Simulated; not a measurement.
# LuO6RuBa2, PBE: a self-consistent calculation at fixed positions

Program: an electronic-structure code (development build), plane waves with its own PAW datasets. The cell is strained, with displaced atoms. It was generated, and needn't be a real material.

## Input

Lengths are in Å, energies in eV and positions fractional. Keys for the starting density, mixing and convergence are left out.

```yaml
crystal:
  lattice:
    - [-0.000266, 4.227363, 4.21773]
    - [4.250011, -0.005734, 4.223197]
    - [4.236194, 4.219014, 0.008083]
  atoms:
    - { symbol: Lu, position: [0.019842, 0.997076, 0.995129] }
    - { symbol: O, position: [0.731259, 0.255648, 0.268014] }
    - { symbol: O, position: [0.267459, 0.735441, 0.265187] }
    - { symbol: O, position: [0.266133, 0.73587, 0.726365] }
    - { symbol: O, position: [0.74933, 0.268273, 0.742163] }
    - { symbol: O, position: [0.272227, 0.271292, 0.72814] }
    - { symbol: O, position: [0.737142, 0.741542, 0.273124] }
    - { symbol: Ru, position: [0.500772, 0.511823, 0.501981] }
    - { symbol: Ba, position: [0.252256, 0.2344, 0.263303] }
    - { symbol: Ba, position: [0.762129, 0.747779, 0.740619] }
kpoints:
  mp_grid: { grid: [4, 4, 4], shift: [0.0, 0.0, 0.0] }
magnetization:
  spin_polarized: false
scf:
  occupations: { method: fermi_dirac }
  lower_state_search: "off"
hamiltonian:
  pseudopotentials: { kind: paw }
  xc: pbe
basis:
  ecutwfc: 420
```

## Result

- Free energy: -35923.9013 eV per cell, -3592.3901 eV per atom (its zero depends on the PAW datasets)
- Energy extrapolated to zero smearing: -35923.7716 eV per cell
- Valence electrons: 97
- k-points at the start of the run: 36
- Spin: not polarised

Electrons near each atom are the smooth valence density's integral over a sphere (radii in Å: Lu 1.40, O 0.95, Ru 1.40, Ba 1.40). The spheres may overlap, only waves up to 11 Å⁻¹ are summed, and the values aren't ionic charges.

| Atom | Electrons |
|---|---|
| Lu 1 | 23.12 |
| O 2 | 5.61 |
| O 3 | 5.66 |
| O 4 | 5.68 |
| O 5 | 5.62 |
| O 6 | 5.65 |
| O 7 | 5.65 |
| Ru 8 | 15.63 |
| Ba 9 | 7.35 |
| Ba 10 | 7.35 |

Long-wave Fourier components of the smooth valence density, as its integral over the cell times exp(-iG·r), in electrons:

| h k l | d, Å | Re | Im |
|---|---|---|---|
| 0 1 0 | 4.892 | 6.10 | 1.32 |
| 1 0 0 | 4.884 | 5.57 | -2.45 |
| 1 1 1 | 4.883 | 6.47 | -0.44 |
| 0 0 1 | 4.871 | 3.69 | 0.79 |
| 0 1 1 | 4.243 | 31.7 | -1.84 |
| 1 0 1 | 4.226 | 31.5 | -0.74 |
| 1 1 0 | 4.216 | 31.6 | -2.79 |
| 1 -1 0 | 2.999 | 24.4 | -1.87 |
| 1 2 1 | 2.996 | 24.4 | -2.76 |
| 1 1 2 | 2.989 | 24.5 | -2.17 |
| 1 0 -1 | 2.986 | 24.6 | -2.78 |
| 2 1 1 | 2.986 | 24.2 | -1.93 |
| 0 1 -1 | 2.984 | 24.5 | -0.03 |
| 0 2 1 | 2.561 | 8.12 | 2.57 |

This state isn't known to be the ground state.
